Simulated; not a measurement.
# GdO, r2SCAN +U with spin-orbit coupling: a self-consistent calculation at fixed positions

Program: an electronic-structure code (development build), plane waves with its own PAW datasets. The cell is a known structure type with other elements put in, at an estimated volume. It was generated, and needn't be a real material.

## Input

Lengths are in Å, energies in eV and positions fractional. Keys for the starting density, mixing and convergence are left out.

```yaml
crystal:
  lattice:
    - [0.0, 2.514824, 2.514824]
    - [2.514824, 0.0, 2.514824]
    - [2.514824, 2.514824, 0.0]
  atoms:
    - { symbol: Gd, position: [0.0, 0.0, 0.0], spin: 7, spin_axis: [-0.90892, -0.34667, -0.23168] }
    - { symbol: O, position: [0.5, 0.5, 0.5] }
kpoints:
  mp_grid: { grid: [6, 6, 6], shift: [0.0, 0.0, 0.0] }
magnetization:
  noncollinear: true
  spin_orbit: true
scf:
  occupations: { method: fermi_dirac }
hamiltonian:
  pseudopotentials: { kind: paw_fr }
  xc: r2scan
  hubbard:
    projectors: all-electron-ortho-atomic
    sites: [{ species: Gd, l: f, u_eff: 2.76 }]
basis:
  ecutwfc: 500
```

## Result

- Free energy: -9899.0038 eV per cell, -4949.5019 eV per atom (its zero depends on the PAW datasets)
- Energy extrapolated to zero smearing: -9898.9913 eV per cell
- Valence electrons: 24
- k-points at the start of the run: 112
- Spin: spinor wavefunctions
- Total spin moment of the cell: about (-6.4, -2.5, -1.6) μB

Electrons near each atom are the smooth valence density's integral over a sphere (radii in Å: Gd 1.40, O 0.95). The spheres may overlap, only waves up to 11 Å⁻¹ are summed, and the values aren't ionic charges. The spin moments are the program's own, under a smooth weight round each atom that overlaps its neighbours', so an atom can show some of a neighbour's spin and they needn't add up to the total.

| Atom | Electrons | Spin moment (x, y, z), μB |
|---|---|---|
| Gd 1 | 15.77 | -6.12, -2.34, -1.56 |
| O 2 | 5.66 | -0.06, -0.02, -0.02 |

Eigenvalues of the Hubbard occupation matrices (spin and orbital together):

- Gd 1 4f: 0.00 0.00 0.00 0.01 0.01 0.01 0.01 1.00 1.00 1.00 1.00 1.00 1.00 1.00

Long-wave Fourier components of the smooth valence density, as its integral over the cell times exp(-iG·r), in electrons:

| h k l | d, Å | Re | Im |
|---|---|---|---|
| 0 0 1 | 2.904 | 5.71 | 0.00 |
| 0 1 0 | 2.904 | 5.71 | 0.00 |
| 1 0 0 | 2.904 | 5.71 | 0.00 |
| 1 1 1 | 2.904 | 5.71 | 0.00 |
| 0 1 1 | 2.515 | 12.7 | 0.00 |
| 1 0 1 | 2.515 | 12.7 | 0.00 |
| 1 1 0 | 2.515 | 12.7 | 0.00 |
| 0 1 -1 | 1.778 | 7.77 | 0.00 |
| 1 0 -1 | 1.778 | 7.77 | 0.00 |
| 1 1 2 | 1.778 | 7.77 | 0.00 |
| 1 -1 0 | 1.778 | 7.77 | 0.00 |
| 1 2 1 | 1.778 | 7.77 | 0.00 |
| 2 1 1 | 1.778 | 7.77 | 0.00 |
| 0 1 2 | 1.516 | 1.89 | 0.00 |

This state isn't known to be the ground state.
